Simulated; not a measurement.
# Cu2SbZnSe4, PBE: a self-consistent calculation at fixed positions

Program: an electronic-structure code (development build), plane waves with its own PAW datasets. The cell is a known structure type with other elements put in, at an estimated volume. It was generated, and needn't be a real material.

## Input

Lengths are in Å, energies in eV and positions fractional. Keys for the starting density, mixing and convergence are left out.

```yaml
crystal:
  lattice:
    - [0.0, 5.774407, 0.0]
    - [5.774407, 0.0, 0.0]
    - [2.887203, 2.887203, -5.684257]
  atoms:
    - { symbol: Cu, position: [0.25, 0.75, 0.5] }
    - { symbol: Cu, position: [0.75, 0.25, 0.5] }
    - { symbol: Sb, position: [0.5, 0.5, 0.0] }
    - { symbol: Zn, position: [0.0, 0.0, 0.0] }
    - { symbol: Se, position: [0.3794, 0.3794, 0.7526] }
    - { symbol: Se, position: [0.6206, 0.132, 0.2474] }
    - { symbol: Se, position: [0.868, 0.868, 0.7526] }
    - { symbol: Se, position: [0.132, 0.6206, 0.2474] }
kpoints:
  mp_grid: { grid: [4, 4, 3], shift: [0.5, 0.5, 0.5] }
magnetization:
  spin_polarized: false
scf:
  occupations: { method: fermi_dirac }
  lower_state_search: "off"
hamiltonian:
  pseudopotentials: { kind: paw }
  xc: pbe
basis:
  ecutwfc: 420
```

## Result

- Free energy: -44930.9849 eV per cell, -5616.3731 eV per atom (its zero depends on the PAW datasets)
- Energy extrapolated to zero smearing: -44930.9511 eV per cell
- Valence electrons: 129
- k-points at the start of the run: 16
- Spin: not polarised

Electrons near each atom are the smooth valence density's integral over a sphere (radii in Å: Cu 1.40, Sb 1.40, Zn 1.40, Se 1.40). The spheres may overlap, only waves up to 11 Å⁻¹ are summed, and the values aren't ionic charges.

| Atom | Electrons |
|---|---|
| Cu 1 | 18.43 |
| Cu 2 | 18.43 |
| Sb 3 | 13.34 |
| Zn 4 | 11.19 |
| Se 5 | 15.15 |
| Se 6 | 15.15 |
| Se 7 | 15.15 |
| Se 8 | 15.15 |

Long-wave Fourier components of the smooth valence density, as its integral over the cell times exp(-iG·r), in electrons:

| h k l | d, Å | Re | Im |
|---|---|---|---|
| 0 0 1 | 5.684 | -10.9 | 0.00 |
| 0 1 0 | 5.148 | -3.07 | 0.00 |
| 1 0 0 | 5.148 | -3.07 | 0.00 |
| 0 1 1 | 5.148 | -3.07 | 0.00 |
| 1 0 1 | 5.148 | -3.07 | 0.00 |
| 1 -1 0 | 4.083 | -12.1 | 0.00 |
| 1 1 1 | 4.083 | -12.1 | 0.00 |
| 1 1 0 | 3.316 | 48.7 | 46.2 |
| 1 1 2 | 3.316 | 48.7 | -46.2 |
| 1 -1 1 | 3.316 | 48.7 | 46.2 |
| 1 -1 -1 | 3.316 | 48.7 | -46.2 |
| 0 1 2 | 3.168 | 0.61 | 0.00 |
| 1 0 2 | 3.168 | 0.61 | 0.00 |
| 0 1 -1 | 3.168 | 0.61 | 0.00 |

This state isn't known to be the ground state.
